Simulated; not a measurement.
# SmO, r2SCAN with spin-orbit coupling: a self-consistent calculation at fixed positions

Program: an electronic-structure code (development build), plane waves with its own PAW datasets. The cell is strained, with displaced atoms. It was generated, and needn't be a real material.

## Input

Lengths are in Å, energies in eV and positions fractional. Keys for the starting density, mixing and convergence are left out.

```yaml
crystal:
  lattice:
    - [0.034351, 2.413129, 2.46067]
    - [2.507866, 0.016339, 2.478682]
    - [2.540145, 2.46342, -0.01594]
  atoms:
    - { symbol: Sm, position: [0.049108, 0.994278, 0.979922], spin: 5, spin_axis: [0.00206, 0.73698, 0.67591] }
    - { symbol: O, position: [0.43856, 0.492556, 0.473225] }
kpoints:
  mp_grid: { grid: [6, 6, 6], shift: [0.5, 0.0, 0.5] }
magnetization:
  noncollinear: true
  spin_orbit: true
scf:
  occupations: { method: fermi_dirac, width: 0.068 }
hamiltonian:
  pseudopotentials: { kind: paw_fr }
  xc: r2scan
basis:
  ecutwfc: 500
```

## Result

- Free energy: -8812.4287 eV per cell, -4406.2144 eV per atom (its zero depends on the PAW datasets)
- Energy extrapolated to zero smearing: -8812.4145 eV per cell
- Valence electrons: 22
- k-points at the start of the run: 216
- Spin: spinor wavefunctions
- Total spin moment of the cell: about (0.0, 4.4, 4.0) μB

Electrons near each atom are the smooth valence density's integral over a sphere (radii in Å: Sm 1.40, O 0.95). The spheres may overlap, only waves up to 11 Å⁻¹ are summed, and the values aren't ionic charges. The spin moments are the program's own, under a smooth weight round each atom that overlaps its neighbours', so an atom can show some of a neighbour's spin and they needn't add up to the total.

| Atom | Electrons | Spin moment (x, y, z), μB |
|---|---|---|
| Sm 1 | 14.05 | 0.01, 3.94, 3.62 |
| O 2 | 5.76 | 0.00, 0.14, 0.13 |

Long-wave Fourier components of the smooth valence density, as its integral over the cell times exp(-iG·r), in electrons:

| h k l | d, Å | Re | Im |
|---|---|---|---|
| 0 0 1 | 2.891 | 4.04 | 0.33 |
| 1 1 1 | 2.866 | 4.71 | -3.73 |
| 0 1 0 | 2.841 | 3.95 | 0.09 |
| 1 0 0 | 2.813 | 3.85 | -4.15 |
| 0 1 1 | 2.506 | 11.1 | 2.03 |
| 1 1 0 | 2.478 | 10.5 | -0.26 |
| 1 0 1 | 2.429 | 10.1 | 0.79 |
| 1 1 2 | 1.768 | 5.82 | 1.68 |
| 1 2 1 | 1.763 | 5.97 | 1.07 |
| 1 0 -1 | 1.761 | 6.04 | -1.13 |
| 0 1 -1 | 1.747 | 6.34 | -0.66 |
| 2 1 1 | 1.723 | 4.71 | 0.36 |
| 1 -1 0 | 1.721 | 5.83 | -0.48 |
| 0 1 2 | 1.518 | 0.93 | 0.09 |

This state isn't known to be the ground state. An open f shell has many self-consistent states, and a run often ends in a higher one.
